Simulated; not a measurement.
# Li, PBE: a self-consistent calculation at fixed positions

Program: an electronic-structure code (development build), plane waves with its own PAW datasets. The system is an isolated atom, molecule or cluster in a periodic box.

## Input

Lengths are in Å, energies in eV and positions fractional. Keys for the starting density, mixing and convergence are left out.

```yaml
crystal:
  lattice:
    - [9.359633, 0.0, 0.0]
    - [0.0, 9.359633, 0.0]
    - [0.0, 0.0, 9.359633]
  atoms:
    - { symbol: Li, position: [0.5, 0.5, 0.5], spin: 1.0 }
kpoints:
  mp_grid: { grid: [1, 1, 1], shift: [0.0, 0.0, 0.0] }
magnetization:
  spin_polarized: true
scf:
  occupations: { method: gaussian, width: 0.0112 }
hamiltonian:
  pseudopotentials: { kind: paw }
  xc: pbe
basis:
  ecutwfc: 420
```

## Result

- Free energy: -203.1181 eV per cell, -203.1181 eV per atom (its zero depends on the PAW datasets)
- Energy extrapolated to zero smearing: -203.1181 eV per cell
- Valence electrons: 3
- k-points at the start of the run: 1
- Spin: collinear
- Total spin moment of the cell: about 1.0 μB

Electrons near each atom are the smooth valence density's integral over a sphere (radii in Å: Li 1.40). The spheres may overlap, only waves up to 11 Å⁻¹ are summed, and the values aren't ionic charges. The spin moments are the program's own, from other spheres that don't overlap.

| Atom | Electrons | Spin moment, μB |
|---|---|---|
| Li 1 | 2.21 | 0.97 |

Long-wave Fourier components of the smooth valence density, as its integral over the cell times exp(-iG·r), in electrons:

| h k l | d, Å | Re | Im |
|---|---|---|---|
| 0 0 1 | 9.360 | -2.66 | 0.00 |
| 0 1 0 | 9.360 | -2.66 | 0.00 |
| 1 0 0 | 9.360 | -2.66 | 0.00 |
| 0 1 1 | 6.618 | 2.43 | 0.00 |
| 0 1 -1 | 6.618 | 2.43 | 0.00 |
| 1 0 1 | 6.618 | 2.43 | 0.00 |
| 1 0 -1 | 6.618 | 2.43 | 0.00 |
| 1 1 0 | 6.618 | 2.43 | 0.00 |
| 1 -1 0 | 6.618 | 2.43 | 0.00 |
| 1 1 1 | 5.404 | -2.26 | 0.00 |
| 1 1 -1 | 5.404 | -2.26 | 0.00 |
| 1 -1 1 | 5.404 | -2.26 | 0.00 |
| 1 -1 -1 | 5.404 | -2.26 | 0.00 |
| 0 0 2 | 4.680 | 2.14 | 0.00 |

This state isn't known to be the ground state.
